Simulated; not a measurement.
# O12Cd2V4, PBE: a self-consistent calculation at fixed positions

Program: an electronic-structure code (development build), plane waves with its own PAW datasets. The cell matches entry 1527174 of the Crystallography Open Database, at 0.997 times its volume per atom.

## Input

Lengths are in Å, energies in eV and positions fractional. Keys for the starting density, mixing and convergence are left out.

```yaml
crystal:
  lattice:
    - [9.3504987, 0.0, 0.0]
    - [7.28762423, -1.78237949, -6.46586136]
    - [7.28762423, 1.78237949, -6.46586136]
  atoms:
    - { symbol: O, position: [0.02485, 0.28115, 0.28115] }
    - { symbol: O, position: [0.52485, 0.78115, 0.78115] }
    - { symbol: O, position: [0.47515, 0.21885, 0.21885] }
    - { symbol: O, position: [0.97515, 0.71885, 0.71885] }
    - { symbol: Cd, position: [0.0, 0.0, 0.0] }
    - { symbol: Cd, position: [0.5, 0.5, 0.5] }
    - { symbol: V, position: [0.00785, 0.18015, 0.18015] }
    - { symbol: V, position: [0.50785, 0.68015, 0.68015] }
    - { symbol: V, position: [0.49215, 0.31985, 0.31985] }
    - { symbol: V, position: [0.99215, 0.81985, 0.81985] }
    - { symbol: O, position: [0.26775, 0.06325, 0.06325] }
    - { symbol: O, position: [0.76775, 0.56325, 0.56325] }
    - { symbol: O, position: [0.23225, 0.43675, 0.43675] }
    - { symbol: O, position: [0.73225, 0.93675, 0.93675] }
    - { symbol: O, position: [0.3758, 0.6512, 0.6512] }
    - { symbol: O, position: [0.8758, 0.1512, 0.1512] }
    - { symbol: O, position: [0.1242, 0.8488, 0.8488] }
    - { symbol: O, position: [0.6242, 0.3488, 0.3488] }
kpoints:
  mp_grid: { grid: [3, 5, 5], shift: [0.0, 0.0, 0.0] }
magnetization:
  spin_polarized: true
scf:
  occupations: { method: gaussian, width: 0.0474 }
hamiltonian:
  pseudopotentials: { kind: paw }
  xc: pbe
basis:
  ecutwfc: 420
```

## Result

- Free energy: -34975.5626 eV per cell, -1943.0868 eV per atom (its zero depends on the PAW datasets)
- Energy extrapolated to zero smearing: -34975.5626 eV per cell
- Valence electrons: 164
- k-points at the start of the run: 24
- Spin: collinear, with every site's spin moment under 0.01 μB

Electrons near each atom are the smooth valence density's integral over a sphere (radii in Å: O 0.95, Cd 1.40, V 1.40). The spheres may overlap, only waves up to 11 Å⁻¹ are summed, and the values aren't ionic charges.

| Atom | Electrons |
|---|---|
| O 1 | 5.76 |
| O 2 | 5.76 |
| O 3 | 5.76 |
| O 4 | 5.76 |
| Cd 5 | 18.66 |
| Cd 6 | 18.66 |
| V 7 | 14.25 |
| V 8 | 14.25 |
| V 9 | 14.25 |
| V 10 | 14.25 |
| O 11 | 5.70 |
| O 12 | 5.70 |
| O 13 | 5.70 |
| O 14 | 5.70 |
| O 15 | 5.69 |
| O 16 | 5.69 |
| O 17 | 5.69 |
| O 18 | 5.69 |

Long-wave Fourier components of the smooth valence density, as its integral over the cell times exp(-iG·r), in electrons:

| h k l | d, Å | Re | Im |
|---|---|---|---|
| 0 1 1 | 6.466 | -5.61 | 0.00 |
| 2 2 2 | 4.454 | 30.5 | 0.00 |
| 2 1 1 | 4.335 | -3.41 | 0.00 |
| 1 1 0 | 3.297 | 44.4 | 0.00 |
| 1 0 1 | 3.297 | 44.4 | 0.00 |
| 2 3 3 | 3.237 | 60.6 | 0.00 |
| 0 2 2 | 3.233 | 19.7 | 0.00 |
| 1 1 2 | 3.123 | -18.4 | 0.00 |
| 1 2 1 | 3.123 | -18.4 | 0.00 |
| 2 0 0 | 3.103 | 60.3 | 0.00 |
| 1 0 -1 | 2.781 | 41.7 | 0.00 |
| 1 -1 0 | 2.781 | 41.7 | 0.00 |
| 1 2 3 | 2.493 | 9.16 | 0.00 |
| 1 3 2 | 2.493 | 9.16 | 0.00 |

This state isn't known to be the ground state.
